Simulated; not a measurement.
# Rh4P8, r2SCAN: a self-consistent calculation at fixed positions

Program: an electronic-structure code (development build), plane waves with its own PAW datasets. The cell is a known structure type with other elements put in, then strained and with its atoms displaced. It was generated, and needn't be a real material.

## Input

Lengths are in Å, energies in eV and positions fractional. Keys for the starting density, mixing and convergence are left out.

```yaml
crystal:
  lattice:
    - [5.78207, 0.034958, 0.046526]
    - [0.034958, 5.716352, 0.029848]
    - [0.046526, 0.029848, 5.691112]
  atoms:
    - { symbol: Rh, position: [0.994952, 0.982039, 0.984522] }
    - { symbol: Rh, position: [0.487164, 0.998234, 0.491308] }
    - { symbol: Rh, position: [0.505442, 0.508277, 0.994896] }
    - { symbol: Rh, position: [0.005863, 0.48193, 0.486669] }
    - { symbol: P, position: [0.384845, 0.398539, 0.384041] }
    - { symbol: P, position: [0.132954, 0.61394, 0.907334] }
    - { symbol: P, position: [0.90267, 0.110083, 0.623673] }
    - { symbol: P, position: [0.611485, 0.894102, 0.140483] }
    - { symbol: P, position: [0.64818, 0.63668, 0.627379] }
    - { symbol: P, position: [0.873199, 0.389495, 0.100459] }
    - { symbol: P, position: [0.119548, 0.890329, 0.388188] }
    - { symbol: P, position: [0.376851, 0.097479, 0.886242] }
kpoints:
  mp_grid: { grid: [3, 3, 3], shift: [0.0, 0.5, 0.0] }
magnetization:
  spin_polarized: false
scf:
  occupations: { method: fermi_dirac }
  lower_state_search: "off"
hamiltonian:
  pseudopotentials: { kind: paw }
  xc: r2scan
basis:
  ecutwfc: 500
```

## Result

- Free energy: -31740.1102 eV per cell, -2645.0092 eV per atom (its zero depends on the PAW datasets)
- Energy extrapolated to zero smearing: -31739.9969 eV per cell
- Valence electrons: 108
- k-points at the start of the run: 14
- Spin: not polarised

Electrons near each atom are the smooth valence density's integral over a sphere (radii in Å: Rh 1.40, P 1.39). The spheres may overlap, only waves up to 11 Å⁻¹ are summed, and the values aren't ionic charges.

| Atom | Electrons |
|---|---|
| Rh 1 | 16.75 |
| Rh 2 | 16.77 |
| Rh 3 | 16.72 |
| Rh 4 | 16.63 |
| P 5 | 4.65 |
| P 6 | 4.83 |
| P 7 | 4.88 |
| P 8 | 4.87 |
| P 9 | 4.66 |
| P 10 | 4.75 |
| P 11 | 4.77 |
| P 12 | 4.65 |

Long-wave Fourier components of the smooth valence density, as the integral over the cell of the density times exp(-iG·r), in electrons:

| h k l | d, Å | Re | Im |
|---|---|---|---|
| 1 0 0 | 5.781 | 0.38 | -0.96 |
| 0 1 0 | 5.716 | 0.62 | 1.73 |
| 0 0 1 | 5.690 | 0.41 | -0.33 |
| 1 1 0 | 4.089 | -0.36 | -2.22 |
| 1 0 1 | 4.088 | -0.62 | 3.25 |
| 0 1 1 | 4.054 | -1.04 | 4.55 |
| 1 -1 0 | 4.040 | 0.16 | 0.21 |
| 1 0 -1 | 4.023 | 0.10 | 0.90 |
| 0 1 -1 | 4.012 | -0.63 | 1.70 |
| 1 1 1 | 3.351 | 40.4 | 5.59 |
| 1 -1 1 | 3.301 | 38.6 | 1.82 |
| 1 1 -1 | 3.292 | 39.1 | -0.37 |
| 1 -1 -1 | 3.288 | 37.8 | -5.30 |
| 2 0 0 | 2.891 | 41.9 | 0.83 |

This state isn't known to be the ground state.
